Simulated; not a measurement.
# Nb2In4S8, r2SCAN: a self-consistent calculation at fixed positions

Program: an electronic-structure code (development build), plane waves with its own PAW datasets. The cell is a known structure type with other elements put in, at an estimated volume. It was generated, and needn't be a real material.

## Input

Lengths are in Å, energies in eV and positions fractional. Keys for the starting density, mixing and convergence are left out.

```yaml
crystal:
  lattice:
    - [0.0, 5.32138944, 5.32138944]
    - [5.32138944, 0.0, 5.32138944]
    - [5.32138944, 5.32138944, 0.0]
  atoms:
    - { symbol: Nb, position: [0.0, 0.0, 0.0] }
    - { symbol: Nb, position: [0.25, 0.25, 0.25] }
    - { symbol: In, position: [0.625, 0.625, 0.625] }
    - { symbol: In, position: [0.125, 0.625, 0.625] }
    - { symbol: In, position: [0.625, 0.625, 0.125] }
    - { symbol: In, position: [0.625, 0.125, 0.625] }
    - { symbol: S, position: [0.393, 0.393, 0.393] }
    - { symbol: S, position: [0.429, 0.857, 0.857] }
    - { symbol: S, position: [0.393, 0.393, 0.821] }
    - { symbol: S, position: [0.857, 0.429, 0.857] }
    - { symbol: S, position: [0.821, 0.393, 0.393] }
    - { symbol: S, position: [0.857, 0.857, 0.857] }
    - { symbol: S, position: [0.393, 0.821, 0.393] }
    - { symbol: S, position: [0.857, 0.857, 0.429] }
kpoints:
  mp_grid: { grid: [3, 3, 3], shift: [0.0, 0.0, 0.0] }
magnetization:
  spin_polarized: false
scf:
  occupations: { method: fermi_dirac }
  lower_state_search: "off"
hamiltonian:
  pseudopotentials: { kind: paw }
  xc: r2scan
basis:
  ecutwfc: 500
```

## Result

- Free energy: -38824.8094 eV per cell, -2773.2007 eV per atom (its zero depends on the PAW datasets)
- Energy extrapolated to zero smearing: -38824.6318 eV per cell
- Valence electrons: 126
- k-points at the start of the run: 4
- Spin: not polarised

Electrons near each atom are the smooth valence density's integral over a sphere (radii in Å: Nb 1.40, In 1.40, S 1.32). The spheres may overlap, only waves up to 11 Å⁻¹ are summed, and the values aren't ionic charges.

| Atom | Electrons |
|---|---|
| Nb 1 | 11.01 |
| Nb 2 | 11.01 |
| In 3 | 11.72 |
| In 4 | 11.72 |
| In 5 | 11.72 |
| In 6 | 11.72 |
| S 7 | 5.53 |
| S 8 | 5.53 |
| S 9 | 5.53 |
| S 10 | 5.53 |
| S 11 | 5.53 |
| S 12 | 5.53 |
| S 13 | 5.53 |
| S 14 | 5.53 |

Long-wave Fourier components of the smooth valence density, as its integral over the cell times exp(-iG·r), in electrons:

| h k l | d, Å | Re | Im |
|---|---|---|---|
| 0 0 1 | 6.145 | -9.57 | 9.57 |
| 0 1 0 | 6.145 | -9.57 | 9.57 |
| 1 0 0 | 6.145 | -9.57 | 9.57 |
| 1 1 1 | 6.145 | -9.57 | -9.57 |
| 0 1 -1 | 3.763 | 18.0 | 0.00 |
| 1 0 -1 | 3.763 | 18.0 | 0.00 |
| 1 1 2 | 3.763 | 18.0 | 0.00 |
| 1 2 1 | 3.763 | 18.0 | 0.00 |
| 1 -1 0 | 3.763 | 18.0 | 0.00 |
| 2 1 1 | 3.763 | 18.0 | 0.00 |
| 0 1 2 | 3.209 | 17.5 | 17.5 |
| 0 2 1 | 3.209 | 17.5 | 17.5 |
| 1 0 2 | 3.209 | 17.5 | 17.5 |
| 1 1 -1 | 3.209 | 17.5 | -17.5 |

This state isn't known to be the ground state.
